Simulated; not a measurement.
# TbZr, PBE: a self-consistent calculation at fixed positions

Program: an electronic-structure code (development build), plane waves with its own PAW datasets. The cell is a known structure type with other elements put in, then strained and with its atoms displaced. It was generated, and needn't be a real material.

## Input

Lengths are in Å, energies in eV and positions fractional. Keys for the starting density, mixing and convergence are left out.

```yaml
crystal:
  lattice:
    - [3.522086, -0.002274, 0.001268]
    - [-0.002274, 3.480385, 0.021237]
    - [0.001268, 0.021237, 3.46721]
  atoms:
    - { symbol: Tb, position: [0.033414, 0.989472, 0.010935] }
    - { symbol: Zr, position: [0.528434, 0.543179, 0.526326] }
kpoints:
  mp_grid: { grid: [5, 5, 5], shift: [0.0, 0.0, 0.5] }
magnetization:
  spin_polarized: false
scf:
  occupations: { method: fermi_dirac }
  lower_state_search: "off"
hamiltonian:
  pseudopotentials: { kind: paw }
  xc: pbe
basis:
  ecutwfc: 420
```

## Result

- Free energy: -14121.7873 eV per cell, -7060.8936 eV per atom (its zero depends on the PAW datasets)
- Energy extrapolated to zero smearing: -14121.4491 eV per cell
- Valence electrons: 31
- k-points at the start of the run: 63
- Spin: not polarised

Electrons near each atom are the smooth valence density's integral over a sphere (radii in Å: Tb 1.40, Zr 1.40). The spheres may overlap, only waves up to 11 Å⁻¹ are summed, and the values aren't ionic charges.

| Atom | Electrons |
|---|---|
| Tb 1 | 17.28 |
| Zr 2 | 10.28 |

Long-wave Fourier components of the smooth valence density, as its integral over the cell times exp(-iG·r), in electrons:

| h k l | d, Å | Re | Im |
|---|---|---|---|
| 1 0 0 | 3.522 | 5.83 | -1.47 |
| 0 1 0 | 3.480 | 6.21 | 2.73 |
| 0 0 1 | 3.467 | 6.05 | 0.26 |
| 1 -1 0 | 2.477 | 14.0 | -2.26 |
| 1 1 0 | 2.474 | 13.8 | -3.38 |
| 1 0 1 | 2.472 | 13.7 | -4.23 |
| 0 1 1 | 2.471 | 13.9 | -1.94 |
| 1 0 -1 | 2.470 | 14.2 | -1.44 |
| 0 1 -1 | 2.441 | 14.0 | 0.83 |
| 1 -1 -1 | 2.023 | 4.51 | -2.44 |
| 1 1 1 | 2.023 | 4.99 | 0.23 |
| 1 -1 1 | 2.008 | 4.09 | -2.39 |
| 1 1 -1 | 2.005 | 4.64 | 0.32 |
| 2 0 0 | 1.761 | 8.04 | -3.43 |

This state isn't known to be the ground state.
